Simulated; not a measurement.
# Nb2Rb4O8, PBE: a self-consistent calculation at fixed positions

Program: an electronic-structure code (development build), plane waves with its own PAW datasets. The cell is a known structure type with other elements put in, then strained and with its atoms displaced. It was generated, and needn't be a real material.

## Input

Lengths are in Å, energies in eV and positions fractional. Keys for the starting density, mixing and convergence are left out.

```yaml
crystal:
  lattice:
    - [-0.00469, 6.494474, -0.049397]
    - [6.653016, -3.251999, 0.113913]
    - [3.428291, 0.052631, -7.071699]
  atoms:
    - { symbol: Nb, position: [0.169152, 0.344297, 0.780946] }
    - { symbol: Nb, position: [0.822845, 0.664749, 0.209662] }
    - { symbol: Rb, position: [0.830287, 0.679322, 0.752971] }
    - { symbol: Rb, position: [0.158607, 0.311609, 0.255326] }
    - { symbol: Rb, position: [0.517807, 0.022089, 0.764302] }
    - { symbol: Rb, position: [0.475859, 0.987891, 0.229432] }
    - { symbol: O, position: [0.333419, 0.657309, 0.616222] }
    - { symbol: O, position: [0.673572, 0.33683, 0.375726] }
    - { symbol: O, position: [0.10063, 0.180111, 0.629703] }
    - { symbol: O, position: [0.916455, 0.840496, 0.367437] }
    - { symbol: O, position: [0.381119, 0.275939, 0.920693] }
    - { symbol: O, position: [0.078137, 0.695606, 0.08088] }
    - { symbol: O, position: [0.606471, 0.704823, 0.087684] }
    - { symbol: O, position: [0.911664, 0.283246, 0.927667] }
kpoints:
  mp_grid: { grid: [3, 3, 3], shift: [0.5, 0.5, 0.5] }
magnetization:
  spin_polarized: false
scf:
  occupations: { method: fermi_dirac }
  lower_state_search: "off"
hamiltonian:
  pseudopotentials: { kind: paw }
  xc: pbe
basis:
  ecutwfc: 420
```

## Result

- Free energy: -26720.6095 eV per cell, -1908.6150 eV per atom (its zero depends on the PAW datasets)
- Energy extrapolated to zero smearing: -26720.3561 eV per cell
- Valence electrons: 110
- k-points at the start of the run: 14
- Spin: not polarised

Electrons near each atom are the smooth valence density's integral over a sphere (radii in Å: Nb 1.40, Rb 1.40, O 0.95). The spheres may overlap, only waves up to 11 Å⁻¹ are summed, and the values aren't ionic charges.

| Atom | Electrons |
|---|---|
| Nb 1 | 12.36 |
| Nb 2 | 12.33 |
| Rb 3 | 7.47 |
| Rb 4 | 7.48 |
| Rb 5 | 7.46 |
| Rb 6 | 7.46 |
| O 7 | 5.55 |
| O 8 | 5.49 |
| O 9 | 5.57 |
| O 10 | 5.50 |
| O 11 | 5.61 |
| O 12 | 5.67 |
| O 13 | 5.71 |
| O 14 | 5.69 |

Long-wave Fourier components of the smooth valence density, as its integral over the cell times exp(-iG·r), in electrons:

| h k l | d, Å | Re | Im |
|---|---|---|---|
| 0 0 1 | 7.116 | 10.5 | -0.67 |
| 0 1 1 | 6.028 | 12.0 | -0.17 |
| 0 1 0 | 6.023 | -9.09 | -1.15 |
| 1 -1 0 | 5.735 | 9.99 | 0.33 |
| 1 0 0 | 5.697 | 8.16 | -0.23 |
| 1 0 1 | 5.000 | 15.3 | 0.91 |
| 1 -1 -1 | 4.944 | 15.3 | -0.62 |
| 1 -1 1 | 4.104 | -17.1 | -1.38 |
| 1 0 -1 | 4.045 | -15.8 | 1.37 |
| 0 1 2 | 3.864 | 21.4 | 1.41 |
| 0 1 -1 | 3.860 | -19.7 | 0.83 |
| 1 1 1 | 3.634 | -11.3 | -1.37 |
| 1 -2 -1 | 3.631 | -8.76 | 0.93 |
| 0 0 2 | 3.558 | -23.5 | -1.26 |

This state isn't known to be the ground state.
